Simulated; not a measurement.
# ZrAl2Sb2, r2SCAN: a self-consistent calculation at fixed positions

Program: an electronic-structure code (development build), plane waves with its own PAW datasets. The cell is a known structure type with other elements put in, at an estimated volume. It was generated, and needn't be a real material.

## Input

Lengths are in Å, energies in eV and positions fractional. Keys for the starting density, mixing and convergence are left out.

```yaml
crystal:
  lattice:
    - [4.346951, 0.0, 0.0]
    - [-2.173475, 3.764574, 0.0]
    - [0.0, 0.0, 6.832241]
  atoms:
    - { symbol: Zr, position: [0.0, 0.0, 0.0] }
    - { symbol: Al, position: [0.3333, 0.6667, 0.6438] }
    - { symbol: Al, position: [0.6667, 0.3333, 0.3562] }
    - { symbol: Sb, position: [0.3333, 0.6667, 0.2585] }
    - { symbol: Sb, position: [0.6667, 0.3333, 0.7415] }
kpoints:
  mp_grid: { grid: [5, 5, 3], shift: [0.0, 0.0, 0.0] }
magnetization:
  spin_polarized: false
scf:
  occupations: { method: tetrahedron }
  lower_state_search: "off"
hamiltonian:
  pseudopotentials: { kind: paw }
  xc: r2scan
basis:
  ecutwfc: 500
```

## Result

- Free energy: -18272.7542 eV per cell, -3654.5508 eV per atom (its zero depends on the PAW datasets)
- Valence electrons: 48
- k-points at the start of the run: 24
- Spin: not polarised

Electrons near each atom are the smooth valence density's integral over a sphere (radii in Å: Zr 1.40, Al 1.40, Sb 1.40). The spheres may overlap, only waves up to 11 Å⁻¹ are summed, and the values aren't ionic charges.

| Atom | Electrons |
|---|---|
| Zr 1 | 9.91 |
| Al 2 | 2.24 |
| Al 3 | 2.24 |
| Sb 4 | 13.45 |
| Sb 5 | 13.45 |

Long-wave Fourier components of the smooth valence density, as its integral over the cell times exp(-iG·r), in electrons:

| h k l | d, Å | Re | Im |
|---|---|---|---|
| 0 0 1 | 6.832 | 6.08 | 0.00 |
| 0 1 0 | 3.765 | -4.12 | 0.00 |
| 1 0 0 | 3.765 | -4.12 | 0.00 |
| 1 -1 0 | 3.765 | -4.14 | 0.00 |
| 0 0 2 | 3.416 | -13.2 | 0.00 |
| 0 1 1 | 3.297 | 23.0 | 0.00 |
| 0 1 -1 | 3.297 | -8.20 | 0.00 |
| 1 0 1 | 3.297 | -8.20 | 0.00 |
| 1 0 -1 | 3.297 | 23.0 | 0.00 |
| 1 -1 1 | 3.297 | 23.0 | 0.00 |
| 1 -1 -1 | 3.297 | -8.20 | 0.00 |
| 0 1 2 | 2.530 | 11.0 | 0.00 |
| 0 1 -2 | 2.530 | 13.5 | 0.00 |
| 1 0 2 | 2.530 | 13.5 | 0.00 |

This state isn't known to be the ground state.
